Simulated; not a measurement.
# Nd2Ir4, PBE: a self-consistent calculation at fixed positions

Program: an electronic-structure code (development build), plane waves with its own PAW datasets. The cell is a known structure type with other elements put in, at an estimated volume. It was generated, and needn't be a real material.

## Input

Lengths are in Å, energies in eV and positions fractional. Keys for the starting density, mixing and convergence are left out.

```yaml
crystal:
  lattice:
    - [0.0, 3.824801, 3.824801]
    - [3.824801, 0.0, 3.824801]
    - [3.824801, 3.824801, 0.0]
  atoms:
    - { symbol: Nd, position: [0.0, 0.0, 0.0] }
    - { symbol: Nd, position: [0.25, 0.25, 0.25] }
    - { symbol: Ir, position: [0.625, 0.625, 0.625] }
    - { symbol: Ir, position: [0.125, 0.625, 0.625] }
    - { symbol: Ir, position: [0.625, 0.625, 0.125] }
    - { symbol: Ir, position: [0.625, 0.125, 0.625] }
kpoints:
  mp_grid: { grid: [4, 4, 4], shift: [0.0, 0.0, 0.0] }
magnetization:
  spin_polarized: false
scf:
  occupations: { method: fermi_dirac }
  lower_state_search: "off"
hamiltonian:
  pseudopotentials: { kind: paw }
  xc: pbe
basis:
  ecutwfc: 420
```

## Result

- Free energy: -62404.9375 eV per cell, -10400.8229 eV per atom (its zero depends on the PAW datasets)
- Energy extrapolated to zero smearing: -62404.4430 eV per cell
- Valence electrons: 96
- k-points at the start of the run: 8
- Spin: not polarised

Electrons near each atom are the smooth valence density's integral over a sphere (radii in Å: Nd 1.40, Ir 1.40). The spheres may overlap, only waves up to 11 Å⁻¹ are summed, and the values aren't ionic charges.

| Atom | Electrons |
|---|---|
| Nd 1 | 11.64 |
| Nd 2 | 11.64 |
| Ir 3 | 16.05 |
| Ir 4 | 16.05 |
| Ir 5 | 16.05 |
| Ir 6 | 16.05 |

Long-wave Fourier components of the smooth valence density, as its integral over the cell times exp(-iG·r), in electrons:

| h k l | d, Å | Re | Im |
|---|---|---|---|
| 0 1 0 | 4.417 | -9.05 | 9.05 |
| 1 0 0 | 4.417 | -9.05 | 9.05 |
| 0 0 1 | 4.417 | -9.05 | 9.05 |
| 1 1 1 | 4.417 | -9.05 | -9.05 |
| 1 -1 0 | 2.704 | 11.1 | 0.00 |
| 0 1 -1 | 2.704 | 11.1 | 0.00 |
| 1 0 -1 | 2.704 | 11.1 | 0.00 |
| 1 2 1 | 2.704 | 11.1 | 0.00 |
| 2 1 1 | 2.704 | 11.1 | 0.00 |
| 1 1 2 | 2.704 | 11.1 | 0.00 |
| 0 2 1 | 2.306 | 14.5 | 14.5 |
| 1 1 -1 | 2.306 | 14.5 | -14.5 |
| 1 2 0 | 2.306 | 14.5 | 14.5 |
| 1 -1 1 | 2.306 | 14.5 | -14.5 |

This state isn't known to be the ground state.
